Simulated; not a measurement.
# Ce2O8Cr2, r2SCAN: a self-consistent calculation at fixed positions

Program: an electronic-structure code (development build), plane waves with its own PAW datasets. The cell is a known structure type with other elements put in, at an estimated volume. It was generated, and needn't be a real material.

## Input

Lengths are in Å, energies in eV and positions fractional. Keys for the starting density, mixing and convergence are left out.

```yaml
crystal:
  lattice:
    - [-3.646754, 3.646754, 3.20543]
    - [3.646754, -3.646754, 3.20543]
    - [3.646754, 3.646754, -3.20543]
  atoms:
    - { symbol: Ce, position: [0.875, 0.125, 0.75] }
    - { symbol: Ce, position: [0.125, 0.875, 0.25] }
    - { symbol: O, position: [0.634, 0.197, 0.437] }
    - { symbol: O, position: [0.197, 0.26, 0.563] }
    - { symbol: O, position: [0.26, 0.197, 0.063] }
    - { symbol: O, position: [0.197, 0.634, 0.937] }
    - { symbol: O, position: [0.366, 0.803, 0.563] }
    - { symbol: O, position: [0.803, 0.366, 0.063] }
    - { symbol: O, position: [0.74, 0.803, 0.937] }
    - { symbol: O, position: [0.803, 0.74, 0.437] }
    - { symbol: Cr, position: [0.625, 0.375, 0.25] }
    - { symbol: Cr, position: [0.375, 0.625, 0.75] }
kpoints:
  mp_grid: { grid: [4, 4, 4], shift: [0.5, 0.5, 0.5] }
magnetization:
  spin_polarized: false
scf:
  occupations: { method: gaussian, width: 0.0569 }
  lower_state_search: standard
hamiltonian:
  pseudopotentials: { kind: paw }
  xc: r2scan
basis:
  ecutwfc: 500
```

## Result

- Free energy: -24505.0570 eV per cell, -2042.0881 eV per atom (its zero depends on the PAW datasets)
- Energy extrapolated to zero smearing: -24505.0453 eV per cell
- Valence electrons: 100
- k-points at the start of the run: 11
- Spin: not polarised

Electrons near each atom are the smooth valence density's integral over a sphere (radii in Å: Ce 1.40, O 0.95, Cr 1.40). The spheres may overlap, only waves up to 11 Å⁻¹ are summed, and the values aren't ionic charges.

| Atom | Electrons |
|---|---|
| Ce 1 | 9.29 |
| Ce 2 | 9.29 |
| O 3 | 5.71 |
| O 4 | 5.71 |
| O 5 | 5.71 |
| O 6 | 5.71 |
| O 7 | 5.71 |
| O 8 | 5.71 |
| O 9 | 5.71 |
| O 10 | 5.71 |
| Cr 11 | 15.08 |
| Cr 12 | 15.08 |

Long-wave Fourier components of the smooth valence density, as its integral over the cell times exp(-iG·r), in electrons:

| h k l | d, Å | Re | Im |
|---|---|---|---|
| 0 1 -1 | 4.815 | 6.01 | 0.00 |
| 1 0 0 | 4.815 | -6.01 | 0.00 |
| 1 0 -1 | 4.815 | -6.01 | 0.00 |
| 0 1 0 | 4.815 | -6.01 | 0.00 |
| 1 -1 1 | 3.647 | -38.2 | 0.00 |
| 1 -1 -1 | 3.647 | 38.2 | 0.00 |
| 0 1 1 | 2.907 | -17.1 | 0.00 |
| 0 1 -2 | 2.907 | 17.1 | 0.00 |
| 1 0 1 | 2.907 | 17.1 | 0.00 |
| 1 0 -2 | 2.907 | 17.1 | 0.00 |
| 1 -2 0 | 2.907 | 17.1 | 0.00 |
| 1 -2 1 | 2.907 | 17.1 | 0.00 |
| 2 -1 0 | 2.907 | 17.1 | 0.00 |
| 2 -1 -1 | 2.907 | -17.1 | 0.00 |

This state isn't known to be the ground state.
